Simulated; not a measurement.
# Ti2Ru2, PBEsol: a self-consistent calculation at fixed positions

Program: an electronic-structure code (development build), plane waves with its own PAW datasets. The cell is strained, with displaced atoms. It was generated, and needn't be a real material.

## Input

Lengths are in Å, energies in eV and positions fractional. Keys for the starting density, mixing and convergence are left out.

```yaml
crystal:
  lattice:
    - [3.058497, -0.023719, -3.075927]
    - [-0.026203, 3.085755, -0.002485]
    - [3.161894, -0.028688, 3.179324]
  atoms:
    - { symbol: Ti, position: [0.013942, 0.472053, 0.499558], spin: 1, spin_axis: [0.73999, -0.67261, 0.00346] }
    - { symbol: Ti, position: [0.4852, 0.53906, 0.0347], spin: 1, spin_axis: [0.68278, -0.3022, -0.6652] }
    - { symbol: Ru, position: [0.03029, 0.945042, 0.954247], spin: 2, spin_axis: [0.51916, 0.76188, -0.38732] }
    - { symbol: Ru, position: [0.544487, 0.094833, 0.511485], spin: 2, spin_axis: [0.7784, -0.57754, -0.24603] }
kpoints:
  mp_grid: { grid: [4, 6, 4], shift: [0.5, 0.5, 0.5] }
magnetization:
  noncollinear: true
  spin_orbit: false
scf:
  occupations: { method: fermi_dirac }
hamiltonian:
  pseudopotentials: { kind: paw }
  xc: pbesol
basis:
  ecutwfc: 420
```

## Result

- Free energy: -16582.6535 eV per cell, -4145.6634 eV per atom (its zero depends on the PAW datasets)
- Energy extrapolated to zero smearing: -16582.6223 eV per cell
- Valence electrons: 56
- k-points at the start of the run: 96
- Spin: spinor wavefunctions, with every site's spin moment under 0.01 μB

Electrons near each atom are the smooth valence density's integral over a sphere (radii in Å: Ti 1.40, Ru 1.40). The spheres may overlap, only waves up to 11 Å⁻¹ are summed, and the values aren't ionic charges.

| Atom | Electrons |
|---|---|
| Ti 1 | 11.32 |
| Ti 2 | 11.22 |
| Ru 3 | 15.33 |
| Ru 4 | 15.33 |

Long-wave Fourier components of the smooth valence density, as its integral over the cell times exp(-iG·r), in electrons:

| h k l | d, Å | Re | Im |
|---|---|---|---|
| 0 0 1 | 4.484 | -0.72 | 2.46 |
| 1 0 0 | 4.337 | 0.27 | -0.59 |
| 1 0 -1 | 3.126 | 4.05 | -8.40 |
| 1 0 1 | 3.109 | 4.44 | -0.92 |
| 0 1 0 | 3.085 | 2.91 | -1.71 |
| 0 1 -1 | 2.557 | 1.03 | 5.91 |
| 1 -1 0 | 2.527 | -0.91 | -2.95 |
| 0 1 1 | 2.526 | 0.73 | 13.7 |
| 1 1 0 | 2.501 | 2.76 | 5.86 |
| 0 0 2 | 2.242 | 23.0 | 0.45 |
| 1 -1 1 | 2.209 | 23.6 | -0.78 |
| 1 1 -1 | 2.197 | 21.9 | -4.87 |
| 1 -1 -1 | 2.195 | 20.4 | -0.93 |
| 1 1 1 | 2.172 | 19.9 | -3.94 |

This state isn't known to be the ground state.
